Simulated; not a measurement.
# V4Fe2O8, PBE +U: a self-consistent calculation at fixed positions

Program: an electronic-structure code (development build), plane waves with its own PAW datasets. The cell is a known structure type with other elements put in, at an estimated volume. It was generated, and needn't be a real material.

## Input

Lengths are in Å, energies in eV and positions fractional. Keys for the starting density, mixing and convergence are left out.

```yaml
crystal:
  lattice:
    - [0.0, 4.13207867, 4.13207867]
    - [4.13207867, 0.0, 4.13207867]
    - [4.13207867, 4.13207867, 0.0]
  atoms:
    - { symbol: V, position: [0.5, 0.5, 0.5], spin: 2.0 }
    - { symbol: V, position: [0.0, 0.5, 0.5], spin: 2.0 }
    - { symbol: V, position: [0.5, 0.5, 0.0], spin: 2.0 }
    - { symbol: V, position: [0.5, 0.0, 0.5], spin: -2.0 }
    - { symbol: Fe, position: [0.875, 0.875, 0.875], spin: -4.0 }
    - { symbol: Fe, position: [0.125, 0.125, 0.125], spin: -4.0 }
    - { symbol: O, position: [0.25, 0.25, 0.25], spin: 0.0 }
    - { symbol: O, position: [0.25, 0.75, 0.75], spin: 0.0 }
    - { symbol: O, position: [0.25, 0.25, 0.75], spin: 0.0 }
    - { symbol: O, position: [0.75, 0.25, 0.75], spin: 0.0 }
    - { symbol: O, position: [0.75, 0.25, 0.25], spin: 0.0 }
    - { symbol: O, position: [0.75, 0.75, 0.75], spin: 0.0 }
    - { symbol: O, position: [0.25, 0.75, 0.25], spin: 0.0 }
    - { symbol: O, position: [0.75, 0.75, 0.25], spin: 0.0 }
kpoints:
  mp_grid: { grid: [4, 4, 4], shift: [0.0, 0.0, 0.0] }
magnetization:
  spin_polarized: true
scf:
  occupations: { method: fermi_dirac }
hamiltonian:
  pseudopotentials: { kind: paw }
  xc: pbe
  hubbard:
    projectors: all-electron-ortho-atomic
    sites:
      - { species: Fe, l: d, u_eff: 2.39 }
      - { species: V, l: d, u_eff: 4.26 }
basis:
  ecutwfc: 420
```

## Result

- Free energy: -25142.3165 eV per cell, -1795.8797 eV per atom (its zero depends on the PAW datasets)
- Energy extrapolated to zero smearing: -25142.3060 eV per cell
- Valence electrons: 132
- k-points at the start of the run: 36 (the crystal's symmetry wasn't imposed)
- Spin: collinear
- Total spin moment of the cell: about -4.0 μB

Electrons near each atom are the smooth valence density's integral over a sphere (radii in Å: V 1.40, Fe 1.40, O 0.95). The spheres may overlap, only waves up to 11 Å⁻¹ are summed, and the values aren't ionic charges. The spin moments are the program's own, from other spheres that don't overlap.

| Atom | Electrons | Spin moment, μB |
|---|---|---|
| V 1 | 12.72 | 2.01 |
| V 2 | 12.54 | 1.56 |
| V 3 | 12.72 | 2.01 |
| V 4 | 12.53 | -1.63 |
| Fe 5 | 17.09 | -3.42 |
| Fe 6 | 17.09 | -3.42 |
| O 7 | 5.83 | -0.12 |
| O 8 | 5.83 | -0.12 |
| O 9 | 5.83 | -0.12 |
| O 10 | 5.83 | -0.15 |
| O 11 | 5.83 | -0.12 |
| O 12 | 5.83 | -0.12 |
| O 13 | 5.83 | -0.15 |
| O 14 | 5.83 | -0.12 |

Long-wave Fourier components of the smooth valence density, as its integral over the cell times exp(-iG·r), in electrons:

| h k l | d, Å | Re | Im |
|---|---|---|---|
| 0 0 1 | 4.771 | -1.81 | 0.00 |
| 0 1 0 | 4.771 | -2.04 | 0.00 |
| 1 0 0 | 4.771 | -2.02 | 0.00 |
| 1 1 1 | 4.771 | 1.81 | 0.00 |
| 1 1 0 | 4.132 | 0.30 | 0.00 |
| 0 1 -1 | 2.922 | 22.1 | 0.00 |
| 1 0 -1 | 2.922 | 22.1 | 0.00 |
| 1 1 2 | 2.922 | -21.9 | 0.00 |
| 1 2 1 | 2.922 | -22.1 | 0.00 |
| 1 -1 0 | 2.922 | 22.5 | 0.00 |
| 2 1 1 | 2.922 | -22.1 | 0.00 |
| 0 1 2 | 2.492 | -28.7 | 0.00 |
| 0 2 1 | 2.492 | -28.3 | 0.00 |
| 1 0 2 | 2.492 | -28.7 | 0.00 |

This state isn't known to be the ground state.
